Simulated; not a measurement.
# Os4Eu2, a composed functional: a self-consistent calculation at fixed positions

Program: an electronic-structure code (development build), plane waves with its own PAW datasets. The cell is a known structure type with other elements put in, then strained and with its atoms displaced. It was generated, and needn't be a real material.

## Input

Lengths are in Å, energies in eV and positions fractional. Keys for the starting density, mixing and convergence are left out.

```yaml
crystal:
  lattice:
    - [-0.012888, 3.913127, 3.98358]
    - [3.91407, 0.064424, 3.906268]
    - [4.019874, 3.941619, -0.04138]
  atoms:
    - { symbol: Os, position: [0.633052, 0.593792, 0.647837] }
    - { symbol: Os, position: [0.12516, 0.629931, 0.586068] }
    - { symbol: Os, position: [0.579689, 0.703693, 0.077851] }
    - { symbol: Os, position: [0.555599, 0.170256, 0.64453] }
    - { symbol: Eu, position: [0.006134, 0.976305, 0.949287] }
    - { symbol: Eu, position: [0.266707, 0.259493, 0.241562] }
kpoints:
  mp_grid: { grid: [4, 4, 4], shift: [0.0, 0.0, 0.5] }
magnetization:
  spin_polarized: false
scf:
  occupations: { method: methfessel_paxton, width: 0.1174 }
  lower_state_search: standard
hamiltonian:
  pseudopotentials: { kind: paw }
  xc: { exchange: r2scan, correlation: pbe }
basis:
  ecutwfc: 500
```

## Result

- Free energy: -63124.8765 eV per cell, -10520.8128 eV per atom (its zero depends on the PAW datasets)
- Valence electrons: 98
- Spin: not polarised

Electrons near each atom are the smooth valence density's integral over a sphere (radii in Å: Os 1.40, Eu 1.40). The spheres may overlap, only waves up to 11 Å⁻¹ are summed, and the values aren't ionic charges.

| Atom | Electrons |
|---|---|
| Os 1 | 14.80 |
| Os 2 | 14.81 |
| Os 3 | 14.83 |
| Os 4 | 14.94 |
| Eu 5 | 14.77 |
| Eu 6 | 14.74 |

Long-wave Fourier components of the smooth valence density, as its integral over the cell times exp(-iG·r), in electrons:

| h k l | d, Å | Re | Im |
|---|---|---|---|
| 0 0 1 | 4.621 | -1.89 | 11.6 |
| 1 0 0 | 4.576 | -10.6 | -2.63 |
| 1 1 1 | 4.559 | -1.37 | -2.06 |
| 0 1 0 | 4.460 | -4.45 | 6.02 |
| 0 1 1 | 3.971 | 8.58 | 4.52 |
| 1 1 0 | 3.964 | -1.99 | 3.43 |
| 1 0 1 | 3.894 | -8.11 | 2.43 |
| 1 0 -1 | 2.849 | 16.3 | 2.98 |
| 1 1 2 | 2.814 | 15.1 | 6.51 |
| 2 1 1 | 2.792 | 15.5 | 6.95 |
| 0 1 -1 | 2.765 | 19.2 | 5.38 |
| 1 2 1 | 2.764 | 15.5 | 2.03 |
| 1 -1 0 | 2.748 | 16.6 | -3.96 |
| 0 1 2 | 2.424 | 10.3 | 27.8 |

This state isn't known to be the ground state.
